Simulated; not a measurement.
# OPa, PBE: a self-consistent calculation at fixed positions

Program: an electronic-structure code (development build), plane waves with its own PAW datasets. The cell matches entry 2311026 of the Crystallography Open Database, at 0.986 times its volume per atom.

## Input

Lengths are in Å, energies in eV and positions fractional. Keys for the starting density, mixing and convergence are left out.

```yaml
crystal:
  lattice:
    - [0.0, 2.468955, 2.468955]
    - [2.468955, 0.0, 2.468955]
    - [2.468955, 2.468955, 0.0]
  atoms:
    - { symbol: O, position: [0.5, 0.5, 0.5] }
    - { symbol: Pa, position: [0.0, 0.0, 0.0] }
kpoints:
  mp_grid: { grid: [6, 6, 6], shift: [0.0, 0.0, 0.0] }
magnetization:
  spin_polarized: false
scf:
  occupations: { method: fermi_dirac }
  lower_state_search: "off"
hamiltonian:
  pseudopotentials: { kind: paw }
  xc: pbe
basis:
  ecutwfc: 420
```

## Result

- Free energy: -14217.6835 eV per cell, -7108.8417 eV per atom (its zero depends on the PAW datasets)
- Energy extrapolated to zero smearing: -14217.6163 eV per cell
- Valence electrons: 19
- k-points at the start of the run: 16
- Spin: not polarised

Electrons near each atom are the smooth valence density's integral over a sphere (radii in Å: O 0.95, Pa 1.40). The spheres may overlap, only waves up to 11 Å⁻¹ are summed, and the values aren't ionic charges.

| Atom | Electrons |
|---|---|
| O 1 | 5.71 |
| Pa 2 | 9.93 |

Long-wave Fourier components of the smooth valence density, as its integral over the cell times exp(-iG·r), in electrons:

| h k l | d, Å | Re | Im |
|---|---|---|---|
| 0 0 1 | 2.851 | 0.06 | 0.00 |
| 0 1 0 | 2.851 | 0.06 | 0.00 |
| 1 0 0 | 2.851 | 0.06 | 0.00 |
| 1 1 1 | 2.851 | 0.06 | 0.00 |
| 0 1 1 | 2.469 | 6.90 | 0.00 |
| 1 0 1 | 2.469 | 6.90 | 0.00 |
| 1 1 0 | 2.469 | 6.90 | 0.00 |
| 0 1 -1 | 1.746 | 3.37 | 0.00 |
| 1 0 -1 | 1.746 | 3.37 | 0.00 |
| 1 1 2 | 1.746 | 3.37 | 0.00 |
| 1 2 1 | 1.746 | 3.37 | 0.00 |
| 1 -1 0 | 1.746 | 3.37 | 0.00 |
| 2 1 1 | 1.746 | 3.37 | 0.00 |
| 0 1 2 | 1.489 | -1.54 | 0.00 |

This state isn't known to be the ground state.
